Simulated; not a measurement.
# Cu2S2, r2SCAN: a self-consistent calculation at fixed positions

Program: an electronic-structure code (development build), plane waves with its own PAW datasets. The cell is a known structure type with other elements put in, at an estimated volume. It was generated, and needn't be a real material.

## Input

Lengths are in Å, energies in eV and positions fractional. Keys for the starting density, mixing and convergence are left out.

```yaml
crystal:
  lattice:
    - [1.59428163, 2.76137156, 0.0]
    - [-1.59428163, 2.76137156, 0.0]
    - [0.0, 0.0, 6.20425173]
  atoms:
    - { symbol: Cu, position: [0.0, 0.0, 0.0] }
    - { symbol: Cu, position: [0.0, 0.0, 0.5] }
    - { symbol: S, position: [0.3333, 0.3334, 0.25] }
    - { symbol: S, position: [0.6666, 0.6667, 0.75] }
kpoints:
  mp_grid: { grid: [6, 6, 3], shift: [0.0, 0.0, 0.5] }
magnetization:
  spin_polarized: false
scf:
  occupations: { method: fermi_dirac }
  lower_state_search: "off"
hamiltonian:
  pseudopotentials: { kind: paw }
  xc: r2scan
basis:
  ecutwfc: 500
```

## Result

- Free energy: -15074.0207 eV per cell, -3768.5052 eV per atom (its zero depends on the PAW datasets)
- Energy extrapolated to zero smearing: -15073.9530 eV per cell
- Valence electrons: 50
- k-points at the start of the run: 26
- Spin: not polarised

Electrons near each atom are the smooth valence density's integral over a sphere (radii in Å: Cu 1.40, S 1.32). The spheres may overlap, only waves up to 11 Å⁻¹ are summed, and the values aren't ionic charges.

| Atom | Electrons |
|---|---|
| Cu 1 | 18.75 |
| Cu 2 | 18.75 |
| S 3 | 5.47 |
| S 4 | 5.47 |

Long-wave Fourier components of the smooth valence density, as its integral over the cell times exp(-iG·r), in electrons:

| h k l | d, Å | Re | Im |
|---|---|---|---|
| 0 0 2 | 3.102 | 24.0 | 0.00 |
| 0 1 0 | 2.761 | 25.7 | 0.00 |
| 1 0 0 | 2.761 | 25.7 | 0.00 |
| 1 1 0 | 2.761 | 25.7 | 0.00 |
| 0 1 1 | 2.523 | -3.16 | 0.00 |
| 0 1 -1 | 2.523 | 3.16 | 0.00 |
| 1 0 1 | 2.523 | -3.16 | 0.00 |
| 1 0 -1 | 2.523 | 3.16 | 0.00 |
| 1 1 1 | 2.523 | 3.16 | 0.00 |
| 1 1 -1 | 2.523 | -3.16 | 0.00 |
| 0 1 2 | 2.063 | 24.3 | 0.00 |
| 0 1 -2 | 2.063 | 24.3 | 0.00 |
| 1 0 2 | 2.063 | 24.3 | 0.00 |
| 1 0 -2 | 2.063 | 24.3 | 0.00 |

This state isn't known to be the ground state.
